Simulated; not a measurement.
# C4Zn2H2, PBE: a self-consistent calculation at fixed positions

Program: an electronic-structure code (development build), plane waves with its own PAW datasets. The cell is a known structure type with other elements put in, then strained and with its atoms displaced. It was generated, and needn't be a real material.

## Input

Lengths are in Å, energies in eV and positions fractional. Keys for the starting density, mixing and convergence are left out.

```yaml
crystal:
  lattice:
    - [3.819083, 0.005851, -0.004406]
    - [0.005925, 3.87249, -0.000868]
    - [-0.004405, -0.000857, 3.82158]
  atoms:
    - { symbol: C, position: [0.50261, 0.259631, 0.23778] }
    - { symbol: C, position: [0.483702, 0.735261, 0.759436] }
    - { symbol: Zn, position: [0.990052, 0.748384, 0.249741] }
    - { symbol: Zn, position: [0.00352, 0.255671, 0.745866] }
    - { symbol: H, position: [0.263301, 0.996964, 0.984638] }
    - { symbol: H, position: [0.766853, 0.998718, 0.506556] }
    - { symbol: C, position: [0.741729, 0.502778, 0.998883] }
    - { symbol: C, position: [0.234673, 0.505488, 0.504227] }
kpoints:
  mp_grid: { grid: [5, 5, 5], shift: [0.5, 0.0, 0.0] }
magnetization:
  spin_polarized: false
scf:
  occupations: { method: fermi_dirac }
  lower_state_search: "off"
hamiltonian:
  pseudopotentials: { kind: paw }
  xc: pbe
basis:
  ecutwfc: 420
```

## Result

- Free energy: -7657.0429 eV per cell, -957.1304 eV per atom (its zero depends on the PAW datasets)
- Energy extrapolated to zero smearing: -7656.9984 eV per cell
- Valence electrons: 42
- k-points at the start of the run: 63
- Spin: not polarised

Electrons near each atom are the smooth valence density's integral over a sphere (radii in Å: C 1.06, Zn 1.40, H 0.66). The spheres may overlap, only waves up to 11 Å⁻¹ are summed, and the values aren't ionic charges.

| Atom | Electrons |
|---|---|
| C 1 | 3.70 |
| C 2 | 3.79 |
| Zn 3 | 13.14 |
| Zn 4 | 13.17 |
| H 5 | 0.69 |
| H 6 | 0.70 |
| C 7 | 4.61 |
| C 8 | 4.60 |

Long-wave Fourier components of the smooth valence density, as its integral over the cell times exp(-iG·r), in electrons:

| h k l | d, Å | Re | Im |
|---|---|---|---|
| 0 1 0 | 3.873 | -5.21 | 0.18 |
| 0 0 1 | 3.822 | 0.11 | 0.20 |
| 1 0 0 | 3.819 | 13.4 | 0.16 |
| 1 1 0 | 2.723 | -0.75 | 0.02 |
| 0 1 -1 | 2.721 | -11.9 | 0.42 |
| 0 1 1 | 2.720 | 11.8 | -0.11 |
| 1 -1 0 | 2.715 | 0.04 | 0.00 |
| 1 0 -1 | 2.704 | -1.88 | 3.12 |
| 1 0 1 | 2.698 | 0.07 | 3.16 |
| 1 1 -1 | 2.220 | -16.5 | -4.19 |
| 1 1 1 | 2.216 | 16.6 | -3.59 |
| 1 -1 -1 | 2.215 | 16.8 | -3.79 |
| 1 -1 1 | 2.212 | -16.4 | -4.83 |
| 0 2 0 | 1.936 | -11.2 | 0.13 |

This state isn't known to be the ground state.
